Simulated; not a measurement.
# NiB3P4, HSE06: a self-consistent calculation at fixed positions

Program: an electronic-structure code (development build), plane waves with its own PAW datasets. The cell is a known structure type with other elements put in, then strained and with its atoms displaced. It was generated, and needn't be a real material.

## Input

Lengths are in Å, energies in eV and positions fractional. Keys for the starting density, mixing and convergence are left out.

```yaml
crystal:
  lattice:
    - [-0.018537, 4.831891, -0.00427]
    - [4.865711, -0.018537, 0.204935]
    - [2.218049, 2.41096, -4.566196]
  atoms:
    - { symbol: Ni, position: [0.006763, 0.001644, 0.003155] }
    - { symbol: B, position: [0.513875, 0.511745, 0.996147] }
    - { symbol: P, position: [0.642587, 0.123043, 0.228222] }
    - { symbol: P, position: [0.86659, 0.880276, 0.77554] }
    - { symbol: P, position: [0.131842, 0.630644, 0.231783] }
    - { symbol: P, position: [0.359956, 0.353295, 0.761603] }
    - { symbol: B, position: [0.260998, 0.745921, 0.491776] }
    - { symbol: B, position: [0.748155, 0.255062, 0.502452] }
kpoints:
  mp_grid: { grid: [3, 3, 2], shift: [0, 0, 0] }
magnetization:
  spin_polarized: false
scf:
  occupations: { method: gaussian, width: 0.1523 }
hamiltonian:
  pseudopotentials: { kind: paw }
  xc: hse06
basis:
  ecutwfc: 420
```

## Result

The hybrid ran on the mesh above. Its free energy and density were then corrected to a 4×4×4 mesh, by adding the change that a PBE run showed between the two meshes.

- Free energy: -9329.1696 eV per cell, -1166.1462 eV per atom (its zero depends on the PAW datasets)
- Valence electrons: 47
- k-points at the start of the run: 10
- Spin: not polarised

Electrons near each atom are the smooth valence density's integral over a sphere (radii in Å: Ni 1.38, B 1.15, P 1.39). The spheres may overlap, only waves up to 11 Å⁻¹ are summed, and the values aren't ionic charges.

| Atom | Electrons |
|---|---|
| Ni 1 | 19.19 |
| B 2 | 2.89 |
| P 3 | 5.16 |
| P 4 | 5.13 |
| P 5 | 5.00 |
| P 6 | 5.07 |
| B 7 | 2.70 |
| B 8 | 2.78 |

Long-wave Fourier components of the smooth valence density, as its integral over the cell times exp(-iG·r), in electrons:

| h k l | d, Å | Re | Im |
|---|---|---|---|
| 0 0 1 | 4.654 | 15.3 | -0.33 |
| 0 1 0 | 4.463 | 14.0 | -0.26 |
| 1 0 1 | 4.291 | 13.9 | -0.69 |
| 1 0 0 | 4.286 | 13.6 | -0.43 |
| 0 1 1 | 4.158 | 14.4 | 0.00 |
| 1 -1 0 | 3.437 | 12.9 | 0.02 |
| 1 1 1 | 3.411 | 12.9 | -1.07 |
| 1 -1 1 | 2.850 | 17.1 | 5.46 |
| 1 1 0 | 2.833 | 16.8 | 5.03 |
| 0 1 -1 | 2.722 | 11.7 | 0.18 |
| 1 -1 -1 | 2.686 | 16.1 | -5.45 |
| 1 1 2 | 2.676 | 16.3 | -6.39 |
| 1 0 2 | 2.612 | 11.5 | -0.72 |
| 1 0 -1 | 2.609 | 11.8 | -0.02 |

This state isn't known to be the ground state.
